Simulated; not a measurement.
# Mn4As4Br3PbCs, LDA: a self-consistent calculation at fixed positions

Program: an electronic-structure code (development build), plane waves with its own PAW datasets. The cell is a stack of two films. It was generated, and needn't be a real material.

## Input

Lengths are in Å, energies in eV and positions fractional. Keys for the starting density, mixing and convergence are left out.

```yaml
crystal:
  lattice:
    - [6.141226, 0.005107, 0.001037]
    - [0.004817, 5.800744, 0.000643]
    - [0.001715, 0.001127, 10.148765]
  atoms:
    - { symbol: Mn, position: [0.319382, 0.264465, 0.076658] }
    - { symbol: Mn, position: [0.906075, 0.245988, 0.237655] }
    - { symbol: Mn, position: [0.841358, 0.771091, 0.229551] }
    - { symbol: Mn, position: [0.418977, 0.778171, 0.089537] }
    - { symbol: As, position: [0.686476, 0.446536, 0.090409] }
    - { symbol: As, position: [0.574372, 0.066984, 0.251141] }
    - { symbol: As, position: [0.191695, 0.584117, 0.24908] }
    - { symbol: As, position: [0.056008, 0.935051, 0.081745] }
    - { symbol: Br, position: [0.143443, 0.158741, 0.827677] }
    - { symbol: Br, position: [0.64422, 0.645725, 0.807918] }
    - { symbol: Br, position: [0.650598, 0.140589, 0.512144] }
    - { symbol: Pb, position: [0.641754, 0.135418, 0.811529] }
    - { symbol: Cs, position: [0.174684, 0.644576, 0.529817] }
kpoints:
  mp_grid: { grid: [3, 3, 2], shift: [0.0, 0.5, 0.0] }
magnetization:
  spin_polarized: false
scf:
  occupations: { method: cold, width: 0.034 }
  lower_state_search: "off"
hamiltonian:
  pseudopotentials: { kind: paw }
  xc: lda
basis:
  ecutwfc: 420
```

## Result

- Free energy: -59645.3095 eV per cell, -4588.1007 eV per atom (its zero depends on the PAW datasets)
- Energy extrapolated to zero smearing: -59645.3088 eV per cell
- Valence electrons: 164
- k-points at the start of the run: 10
- Spin: not polarised

Electrons near each atom are the smooth valence density's integral over a sphere (radii in Å: Mn 1.40, As 1.40, Br 1.40, Pb 1.40, Cs 1.40). The spheres may overlap, only waves up to 11 Å⁻¹ are summed, and the values aren't ionic charges.

| Atom | Electrons |
|---|---|
| Mn 1 | 14.32 |
| Mn 2 | 14.58 |
| Mn 3 | 14.75 |
| Mn 4 | 14.46 |
| As 5 | 14.14 |
| As 6 | 14.20 |
| As 7 | 14.18 |
| As 8 | 14.26 |
| Br 9 | 6.02 |
| Br 10 | 6.06 |
| Br 11 | 6.01 |
| Pb 12 | 11.86 |
| Cs 13 | 6.70 |

Long-wave Fourier components of the smooth valence density, as its integral over the cell times exp(-iG·r), in electrons:

| h k l | d, Å | Re | Im |
|---|---|---|---|
| 0 0 1 | 10.149 | 48.6 | -60.9 |
| 1 0 0 | 6.141 | -6.34 | 9.10 |
| 0 1 0 | 5.801 | 10.2 | -6.12 |
| 1 0 1 | 5.255 | -8.40 | -16.1 |
| 1 0 -1 | 5.253 | -7.92 | 7.70 |
| 0 0 2 | 5.074 | -30.1 | -38.1 |
| 0 1 1 | 5.037 | 13.2 | -0.15 |
| 0 1 -1 | 5.036 | -4.88 | -6.24 |
| 1 1 0 | 4.221 | 7.93 | 15.5 |
| 1 -1 0 | 4.213 | -13.8 | 0.29 |
| 1 0 2 | 3.912 | -19.1 | -22.0 |
| 1 0 -2 | 3.911 | 0.47 | -23.8 |
| 1 1 1 | 3.897 | 15.5 | -18.4 |
| 1 1 -1 | 3.896 | -1.75 | -18.5 |

This state isn't known to be the ground state.
